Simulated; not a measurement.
# Tm2Ge4, r2SCAN: a self-consistent calculation at fixed positions

Program: an electronic-structure code (development build), plane waves with its own PAW datasets. The cell matches entry 4001134 of the Crystallography Open Database, at 1.034 times its volume per atom.

## Input

Lengths are in Å, energies in eV and positions fractional. Keys for the starting density, mixing and convergence are left out.

```yaml
crystal:
  lattice:
    - [2.02100775, 7.94801624, 0.0]
    - [2.02100775, -7.94801624, 0.0]
    - [0.0, 0.0, -3.90387708]
  atoms:
    - { symbol: Tm, position: [0.10358, 0.89642, 0.75], spin: 2.0 }
    - { symbol: Tm, position: [0.89642, 0.10358, 0.25], spin: 2.0 }
    - { symbol: Ge, position: [0.7473, 0.2527, 0.75] }
    - { symbol: Ge, position: [0.2527, 0.7473, 0.25] }
    - { symbol: Ge, position: [0.44727, 0.55273, 0.75] }
    - { symbol: Ge, position: [0.55273, 0.44727, 0.25] }
kpoints:
  mp_grid: { grid: [5, 5, 5], shift: [0.5, 0.5, 0.0] }
magnetization:
  spin_polarized: true
scf:
  occupations: { method: cold, width: 0.1082 }
hamiltonian:
  pseudopotentials: { kind: paw }
  xc: r2scan
basis:
  ecutwfc: 500
```

## Result

- Free energy: -43060.5732 eV per cell, -7176.7622 eV per atom (its zero depends on the PAW datasets)
- Energy extrapolated to zero smearing: -43060.5719 eV per cell
- Valence electrons: 102
- k-points at the start of the run: 63 (the crystal's symmetry wasn't imposed)
- Spin: collinear
- Total spin moment of the cell: about 3.3 μB

Electrons near each atom are the smooth valence density's integral over a sphere (radii in Å: Tm 1.40, Ge 1.40). The spheres may overlap, only waves up to 11 Å⁻¹ are summed, and the values aren't ionic charges. The spin moments are the program's own, from other spheres that don't overlap.

| Atom | Electrons | Spin moment, μB |
|---|---|---|
| Tm 1 | 20.79 | 1.72 |
| Tm 2 | 20.79 | 1.72 |
| Ge 3 | 12.84 | -0.02 |
| Ge 4 | 12.84 | -0.02 |
| Ge 5 | 13.11 | -0.01 |
| Ge 6 | 13.11 | -0.01 |

Long-wave Fourier components of the smooth valence density, as its integral over the cell times exp(-iG·r), in electrons:

| h k l | d, Å | Re | Im |
|---|---|---|---|
| 1 -1 0 | 7.948 | 5.85 | 0.00 |
| 2 -2 0 | 3.974 | -3.43 | 0.00 |
| 0 1 0 | 3.917 | 7.17 | 0.00 |
| 1 0 0 | 3.917 | 7.17 | 0.00 |
| 1 -1 1 | 3.504 | 20.4 | 0.00 |
| 1 -1 -1 | 3.504 | -20.4 | 0.00 |
| 1 -2 0 | 3.214 | -22.0 | -0.01 |
| 2 -1 0 | 3.214 | -22.0 | 0.01 |
| 2 -2 1 | 2.785 | -4.00 | 0.00 |
| 2 -2 -1 | 2.785 | 4.00 | 0.00 |
| 0 1 1 | 2.765 | -5.56 | 0.00 |
| 0 1 -1 | 2.765 | 5.56 | 0.00 |
| 1 0 1 | 2.765 | 5.56 | -0.01 |
| 1 0 -1 | 2.765 | -5.56 | 0.01 |

This state isn't known to be the ground state. An open f shell has many self-consistent states, and a run often ends in a higher one.
